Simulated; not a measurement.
# Fe12C4Pr2Mg2, PBE: a self-consistent calculation at fixed positions

Program: an electronic-structure code (development build), plane waves with its own PAW datasets. The cell is a stack of two films. It was generated, and needn't be a real material.

## Input

Lengths are in Å, energies in eV and positions fractional. Keys for the starting density, mixing and convergence are left out.

```yaml
crystal:
  lattice:
    - [4.071114, -0.027191, -0.039796]
    - [-0.034237, 5.055863, -0.080505]
    - [-0.122058, -0.196103, 12.58617]
  atoms:
    - { symbol: Fe, position: [0.049604, 0.989422, 0.118007] }
    - { symbol: Fe, position: [0.560576, 0.115574, 0.047563] }
    - { symbol: Fe, position: [0.8732, 0.477585, 0.31923] }
    - { symbol: Fe, position: [0.367837, 0.611581, 0.388036] }
    - { symbol: Fe, position: [0.377566, 0.620482, 0.055666] }
    - { symbol: Fe, position: [0.873973, 0.497667, 0.113758] }
    - { symbol: Fe, position: [0.549859, 0.117812, 0.385786] }
    - { symbol: Fe, position: [0.038614, 0.983697, 0.326755] }
    - { symbol: Fe, position: [0.549286, 0.826588, 0.221889] }
    - { symbol: Fe, position: [0.052931, 0.252223, 0.494615] }
    - { symbol: Fe, position: [0.379483, 0.335142, 0.220224] }
    - { symbol: Fe, position: [0.882576, 0.764176, 0.489686] }
    - { symbol: C, position: [0.168691, 0.694706, 0.216979] }
    - { symbol: C, position: [0.681438, 0.411701, 0.491544] }
    - { symbol: C, position: [0.769596, 0.205186, 0.221689] }
    - { symbol: C, position: [0.243735, 0.913309, 0.49211] }
    - { symbol: Pr, position: [0.278519, 0.930142, 0.674275] }
    - { symbol: Pr, position: [0.28196, 0.422036, 0.870253] }
    - { symbol: Mg, position: [0.793402, 0.403354, 0.672692] }
    - { symbol: Mg, position: [0.786892, 0.903185, 0.877055] }
kpoints:
  mp_grid: { grid: [5, 4, 2], shift: [0.0, 0.0, 0.5] }
magnetization:
  spin_polarized: false
scf:
  occupations: { method: fermi_dirac }
  lower_state_search: "off"
hamiltonian:
  pseudopotentials: { kind: paw }
  xc: pbe
basis:
  ecutwfc: 420
```

## Result

- Free energy: -72477.8042 eV per cell, -3623.8902 eV per atom (its zero depends on the PAW datasets)
- Energy extrapolated to zero smearing: -72477.0247 eV per cell
- Valence electrons: 254
- k-points at the start of the run: 20
- Spin: not polarised

Electrons near each atom are the smooth valence density's integral over a sphere (radii in Å: Fe 1.40, C 1.06, Pr 1.40, Mg 1.40). The spheres may overlap, only waves up to 11 Å⁻¹ are summed, and the values aren't ionic charges.

| Atom | Electrons |
|---|---|
| Fe 1 | 16.36 |
| Fe 2 | 15.92 |
| Fe 3 | 16.79 |
| Fe 4 | 16.48 |
| Fe 5 | 16.22 |
| Fe 6 | 16.44 |
| Fe 7 | 16.55 |
| Fe 8 | 16.64 |
| Fe 9 | 16.95 |
| Fe 10 | 16.74 |
| Fe 11 | 16.91 |
| Fe 12 | 16.85 |
| C 13 | 4.28 |
| C 14 | 3.99 |
| C 15 | 4.24 |
| C 16 | 4.29 |
| Pr 17 | 10.58 |
| Pr 18 | 10.59 |
| Mg 19 | 9.12 |
| Mg 20 | 9.02 |

Long-wave Fourier components of the smooth valence density, as its integral over the cell times exp(-iG·r), in electrons:

| h k l | d, Å | Re | Im |
|---|---|---|---|
| 0 0 1 | 12.580 | -11.2 | -84.3 |
| 0 0 2 | 6.290 | 4.18 | -0.59 |
| 0 1 0 | 5.054 | 0.39 | -0.12 |
| 0 1 -1 | 4.742 | -3.83 | 0.82 |
| 0 1 1 | 4.639 | -0.78 | 3.66 |
| 0 0 3 | 4.193 | -5.04 | -29.0 |
| 1 0 0 | 4.070 | 2.46 | 1.25 |
| 0 1 -2 | 4.002 | 3.03 | -0.06 |
| 1 0 -1 | 3.895 | -22.2 | -9.39 |
| 0 1 2 | 3.880 | 2.12 | 2.15 |
| 1 0 1 | 3.850 | -22.9 | 3.61 |
| 1 0 -2 | 3.448 | 7.93 | 4.66 |
| 1 0 2 | 3.387 | 7.95 | -2.05 |
| 0 1 -3 | 3.279 | -0.69 | -4.27 |

This state isn't known to be the ground state.
